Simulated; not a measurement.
# Ni2TiGa, PBE +U with spin-orbit coupling: a self-consistent calculation at fixed positions

Program: an electronic-structure code (development build), plane waves with its own PAW datasets. The cell is strained, with displaced atoms. It was generated, and needn't be a real material.

## Input

Lengths are in Å, energies in eV and positions fractional. Keys for the starting density, mixing and convergence are left out.

```yaml
crystal:
  lattice:
    - [0.015289, 2.94345, 2.946613]
    - [3.00047, -0.013078, 2.974979]
    - [2.978911, 2.950257, 0.008482]
  atoms:
    - { symbol: Ni, position: [0.238063, 0.273486, 0.260154], spin: 2, spin_axis: [0.71051, 0.70368, 0.00202] }
    - { symbol: Ni, position: [0.750555, 0.751308, 0.732875], spin: 2, spin_axis: [0.71051, 0.70368, 0.00202] }
    - { symbol: Ti, position: [0.488921, 0.489775, 0.501766], spin: 1, spin_axis: [0.71051, 0.70368, 0.00202] }
    - { symbol: Ga, position: [0.990039, 0.966155, 0.000437] }
kpoints:
  mp_grid: { grid: [5, 5, 5], shift: [0.0, 0.0, 0.0] }
magnetization:
  noncollinear: true
  spin_orbit: true
scf:
  occupations: { method: gaussian, width: 0.0818 }
hamiltonian:
  pseudopotentials: { kind: paw_fr }
  xc: pbe
  hubbard:
    projectors: all-electron-ortho-atomic
    sites: [{ species: Ti, l: d, u: 5.64, j: 0.42 }]
basis:
  ecutwfc: 420
```

## Result

- Free energy: -17960.2223 eV per cell, -4490.0556 eV per atom (its zero depends on the PAW datasets)
- Energy extrapolated to zero smearing: -17960.2180 eV per cell
- Valence electrons: 61
- k-points at the start of the run: 125
- Spin: spinor wavefunctions
- Total spin moment of the cell: about (1.3, 0.5, 0.6) μB

Electrons near each atom are the smooth valence density's integral over a sphere (radii in Å: Ni 1.38, Ti 1.40, Ga 1.40). The spheres may overlap, only waves up to 11 Å⁻¹ are summed, and the values aren't ionic charges. The spin moments are the program's own, under a smooth weight round each atom that overlaps its neighbours', so an atom can show some of a neighbour's spin and they needn't add up to the total.

| Atom | Electrons | Spin moment (x, y, z), μB |
|---|---|---|
| Ni 1 | 17.92 | 0.00, 0.00, 0.00 |
| Ni 2 | 17.92 | 0.01, 0.00, 0.00 |
| Ti 3 | 11.12 | 1.05, 0.37, 0.47 |
| Ga 4 | 12.49 | 0.00, 0.00, 0.00 |

Eigenvalues of the Hubbard occupation matrices (spin and orbital together):

- Ti 3 3d: 0.10 0.10 0.10 0.10 0.11 0.11 0.14 0.41 0.77 0.82

Long-wave Fourier components of the smooth valence density, as the integral over the cell of the density times exp(-iG·r), in electrons:

| h k l | d, Å | Re | Im |
|---|---|---|---|
| 0 1 0 | 3.447 | -0.51 | 1.71 |
| 1 1 1 | 3.426 | 4.78 | 1.57 |
| 0 0 1 | 3.414 | -0.76 | 0.01 |
| 1 0 0 | 3.403 | 2.87 | 0.09 |
| 0 1 1 | 2.982 | -10.8 | 3.81 |
| 1 1 0 | 2.956 | -11.3 | 4.59 |
| 1 0 1 | 2.953 | -10.8 | -0.60 |
| 1 2 1 | 2.113 | 32.8 | 2.21 |
| 1 -1 0 | 2.100 | 33.7 | 1.42 |
| 0 1 -1 | 2.096 | 33.7 | -0.26 |
| 1 1 2 | 2.096 | 33.3 | 2.51 |
| 1 0 -1 | 2.087 | 33.7 | 1.17 |
| 2 1 1 | 2.082 | 33.3 | 3.65 |
| 0 2 1 | 1.803 | 5.89 | 1.55 |

This state isn't known to be the ground state.
